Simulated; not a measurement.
# F6TiK2Lu, r2SCAN: a self-consistent calculation at fixed positions

Program: an electronic-structure code (development build), plane waves with its own PAW datasets. The cell is a known structure type with other elements put in, then strained and with its atoms displaced. It was generated, and needn't be a real material.

## Input

Lengths are in Å, energies in eV and positions fractional. Keys for the starting density, mixing and convergence are left out.

```yaml
crystal:
  lattice:
    - [0.046368, 4.244911, 4.262414]
    - [4.35345, 0.028485, 4.280297]
    - [4.316257, 4.2256, 0.065678]
  atoms:
    - { symbol: F, position: [0.75561, 0.220018, 0.213877] }
    - { symbol: F, position: [0.217067, 0.771744, 0.220014] }
    - { symbol: F, position: [0.208844, 0.796569, 0.774218] }
    - { symbol: F, position: [0.776514, 0.219925, 0.771334] }
    - { symbol: F, position: [0.22205, 0.197284, 0.776751] }
    - { symbol: F, position: [0.750257, 0.797419, 0.239352] }
    - { symbol: Ti, position: [0.977509, 0.994767, 0.022246] }
    - { symbol: K, position: [0.234591, 0.260429, 0.262822] }
    - { symbol: K, position: [0.761016, 0.758002, 0.748231] }
    - { symbol: Lu, position: [0.484868, 0.525467, 0.490263] }
kpoints:
  mp_grid: { grid: [4, 4, 4], shift: [0.0, 0.5, 0.5] }
magnetization:
  spin_polarized: false
scf:
  occupations: { method: cold, width: 0.2657 }
  lower_state_search: "off"
hamiltonian:
  pseudopotentials: { kind: paw }
  xc: r2scan
total_charge: -1
basis:
  ecutwfc: 500
```

## Result

- Free energy: -25190.7807 eV per cell, -2519.0781 eV per atom (its zero depends on the PAW datasets)
- Energy extrapolated to zero smearing: -25190.7597 eV per cell
- Valence electrons: 98
- k-points at the start of the run: 32
- Spin: not polarised

Electrons near each atom are the smooth valence density's integral over a sphere (radii in Å: F 0.96, Ti 1.40, K 1.40, Lu 1.40). The spheres may overlap, only waves up to 11 Å⁻¹ are summed, and the values aren't ionic charges.

| Atom | Electrons |
|---|---|
| F 1 | 6.82 |
| F 2 | 6.82 |
| F 3 | 6.79 |
| F 4 | 6.79 |
| F 5 | 6.79 |
| F 6 | 6.84 |
| Ti 7 | 12.96 |
| K 8 | 7.90 |
| K 9 | 7.90 |
| Lu 10 | 22.99 |

Long-wave Fourier components of the smooth valence density, as its integral over the cell times exp(-iG·r), in electrons:

| h k l | d, Å | Re | Im |
|---|---|---|---|
| 1 1 1 | 4.969 | -2.55 | 1.17 |
| 0 1 0 | 4.924 | -2.35 | 3.62 |
| 1 0 0 | 4.898 | -4.95 | -0.31 |
| 0 0 1 | 4.868 | -6.16 | -2.46 |
| 0 1 1 | 4.311 | 29.7 | -1.33 |
| 1 1 0 | 4.238 | 29.7 | 0.89 |
| 1 0 1 | 4.221 | 29.3 | 5.19 |
| 1 2 1 | 3.052 | 27.2 | -3.73 |
| 1 1 2 | 3.019 | 25.5 | -3.24 |
| 1 -1 0 | 3.013 | 24.3 | 5.03 |
| 2 1 1 | 3.007 | 24.7 | 2.06 |
| 1 0 -1 | 2.993 | 23.9 | 0.77 |
| 0 1 -1 | 2.974 | 24.4 | -4.41 |
| 1 2 2 | 2.609 | -9.50 | 0.93 |

This state isn't known to be the ground state.
